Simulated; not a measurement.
# S8Pd2Ba4, r2SCAN: a self-consistent calculation at fixed positions

Program: an electronic-structure code (development build), plane waves with its own PAW datasets. The cell is a known structure type with other elements put in, at an estimated volume. It was generated, and needn't be a real material.

## Input

Lengths are in Å, energies in eV and positions fractional. Keys for the starting density, mixing and convergence are left out.

```yaml
crystal:
  lattice:
    - [-5.632342, 0.0, 4.401367]
    - [5.632342, 0.0, 4.401367]
    - [0.0, 6.904805, 4.401367]
  atoms:
    - { symbol: S, position: [0.9917, 0.5503, 0.7518] }
    - { symbol: S, position: [0.3021, 0.7435, 0.2482] }
    - { symbol: S, position: [0.3003, 0.2417, 0.2518] }
    - { symbol: S, position: [0.4935, 0.5521, 0.7482] }
    - { symbol: Pd, position: [0.0, 0.0, 0.0] }
    - { symbol: Pd, position: [0.75, 0.25, 0.5] }
    - { symbol: Ba, position: [0.9299, 0.8355, 0.4446] }
    - { symbol: Ba, position: [0.2801, 0.3745, 0.5554] }
    - { symbol: Ba, position: [0.5855, 0.1799, 0.9446] }
    - { symbol: Ba, position: [0.1245, 0.5301, 0.0554] }
    - { symbol: S, position: [0.7767, 0.1163, 0.2208] }
    - { symbol: S, position: [0.3371, 0.9975, 0.7792] }
    - { symbol: S, position: [0.8663, 0.0267, 0.7208] }
    - { symbol: S, position: [0.7475, 0.5871, 0.2792] }
kpoints:
  mp_grid: { grid: [3, 3, 3], shift: [0.0, 0.0, 0.5] }
magnetization:
  spin_polarized: false
scf:
  occupations: { method: fermi_dirac, width: 0.0271 }
  lower_state_search: "off"
hamiltonian:
  pseudopotentials: { kind: paw }
  xc: r2scan
basis:
  ecutwfc: 500
```

## Result

- Free energy: -45085.6906 eV per cell, -3220.4065 eV per atom (its zero depends on the PAW datasets)
- Energy extrapolated to zero smearing: -45085.6691 eV per cell
- Valence electrons: 124
- k-points at the start of the run: 8
- Spin: not polarised

Electrons near each atom are the smooth valence density's integral over a sphere (radii in Å: S 1.32, Pd 1.40, Ba 1.40). The spheres may overlap, only waves up to 11 Å⁻¹ are summed, and the values aren't ionic charges.

| Atom | Electrons |
|---|---|
| S 1 | 5.22 |
| S 2 | 5.22 |
| S 3 | 5.22 |
| S 4 | 5.22 |
| Pd 5 | 17.08 |
| Pd 6 | 17.08 |
| Ba 7 | 7.52 |
| Ba 8 | 7.52 |
| Ba 9 | 7.52 |
| Ba 10 | 7.52 |
| S 11 | 5.25 |
| S 12 | 5.25 |
| S 13 | 5.25 |
| S 14 | 5.25 |

Long-wave Fourier components of the smooth valence density, as its integral over the cell times exp(-iG·r), in electrons:

| h k l | d, Å | Re | Im |
|---|---|---|---|
| 0 1 0 | 6.198 | 10.3 | -18.5 |
| 0 1 1 | 6.198 | 18.5 | 10.3 |
| 1 0 0 | 6.198 | 18.5 | 10.3 |
| 1 0 1 | 6.198 | 10.3 | -18.5 |
| 1 -1 1 | 4.364 | 9.05 | 0.00 |
| 1 -1 -1 | 4.364 | 9.05 | 0.00 |
| 0 1 2 | 3.835 | 8.08 | -10.6 |
| 0 1 -1 | 3.835 | 10.6 | 8.08 |
| 1 0 2 | 3.835 | 10.6 | 8.08 |
| 1 0 -1 | 3.835 | 8.08 | -10.6 |
| 1 1 0 | 3.712 | 24.0 | 15.5 |
| 1 1 2 | 3.712 | 24.0 | 15.5 |
| 0 2 1 | 3.468 | 27.3 | 2.26 |
| 2 0 1 | 3.468 | 27.3 | 2.26 |

This state isn't known to be the ground state.
